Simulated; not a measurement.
# Ni2Sc2O4, r2SCAN: a self-consistent calculation at fixed positions

Program: an electronic-structure code (development build), plane waves with its own PAW datasets. The cell is a known structure type with other elements put in, then strained and with its atoms displaced. It was generated, and needn't be a real material.

## Input

Lengths are in Å, energies in eV and positions fractional. Keys for the starting density, mixing and convergence are left out.

```yaml
crystal:
  lattice:
    - [3.163528, 0.017628, 0.022264]
    - [-1.566498, 2.854855, 0.000104]
    - [0.078857, 0.045955, 10.77719]
  atoms:
    - { symbol: Ni, position: [0.289885, 0.644099, 0.255197] }
    - { symbol: Ni, position: [0.651432, 0.312549, 0.750944] }
    - { symbol: Sc, position: [0.003953, 0.04245, 0.507064] }
    - { symbol: Sc, position: [0.009246, 0.962805, 0.982646] }
    - { symbol: O, position: [0.301628, 0.644707, 0.105588] }
    - { symbol: O, position: [0.65313, 0.343001, 0.599896] }
    - { symbol: O, position: [0.338374, 0.671437, 0.392383] }
    - { symbol: O, position: [0.655668, 0.315284, 0.916741] }
kpoints:
  mp_grid: { grid: [6, 6, 2], shift: [0.0, 0.5, 0.5] }
magnetization:
  spin_polarized: false
scf:
  occupations: { method: fermi_dirac, width: 0.0397 }
  lower_state_search: "off"
hamiltonian:
  pseudopotentials: { kind: paw }
  xc: r2scan
basis:
  ecutwfc: 500
```

## Result

- Free energy: -18251.6972 eV per cell, -2281.4622 eV per atom (its zero depends on the PAW datasets)
- Energy extrapolated to zero smearing: -18251.6728 eV per cell
- Valence electrons: 82
- k-points at the start of the run: 36
- Spin: not polarised

Electrons near each atom are the smooth valence density's integral over a sphere (radii in Å: Ni 1.38, Sc 1.40, O 0.95). The spheres may overlap, only waves up to 11 Å⁻¹ are summed, and the values aren't ionic charges.

| Atom | Electrons |
|---|---|
| Ni 1 | 19.87 |
| Ni 2 | 18.69 |
| Sc 3 | 9.89 |
| Sc 4 | 10.14 |
| O 5 | 5.88 |
| O 6 | 5.94 |
| O 7 | 6.08 |
| O 8 | 5.92 |

Long-wave Fourier components of the smooth valence density, as its integral over the cell times exp(-iG·r), in electrons:

| h k l | d, Å | Re | Im |
|---|---|---|---|
| 0 0 1 | 10.776 | -0.11 | 0.67 |
| 0 0 2 | 5.388 | -8.10 | 1.89 |
| 0 0 3 | 3.592 | 2.54 | 3.75 |
| 0 1 0 | 2.864 | -10.5 | -2.47 |
| 1 0 0 | 2.782 | -7.54 | -3.05 |
| 0 1 1 | 2.773 | 30.8 | 6.25 |
| 0 1 -1 | 2.762 | -30.4 | -2.86 |
| 1 -1 0 | 2.756 | -11.9 | -1.40 |
| 1 0 1 | 2.704 | -30.7 | -3.61 |
| 0 0 4 | 2.694 | 23.7 | 0.37 |
| 1 0 -1 | 2.683 | 31.7 | 3.94 |
| 1 -1 1 | 2.676 | 28.7 | -0.89 |
| 1 -1 -1 | 2.665 | -30.2 | -5.90 |
| 0 1 2 | 2.537 | 18.9 | 1.55 |

This state isn't known to be the ground state.
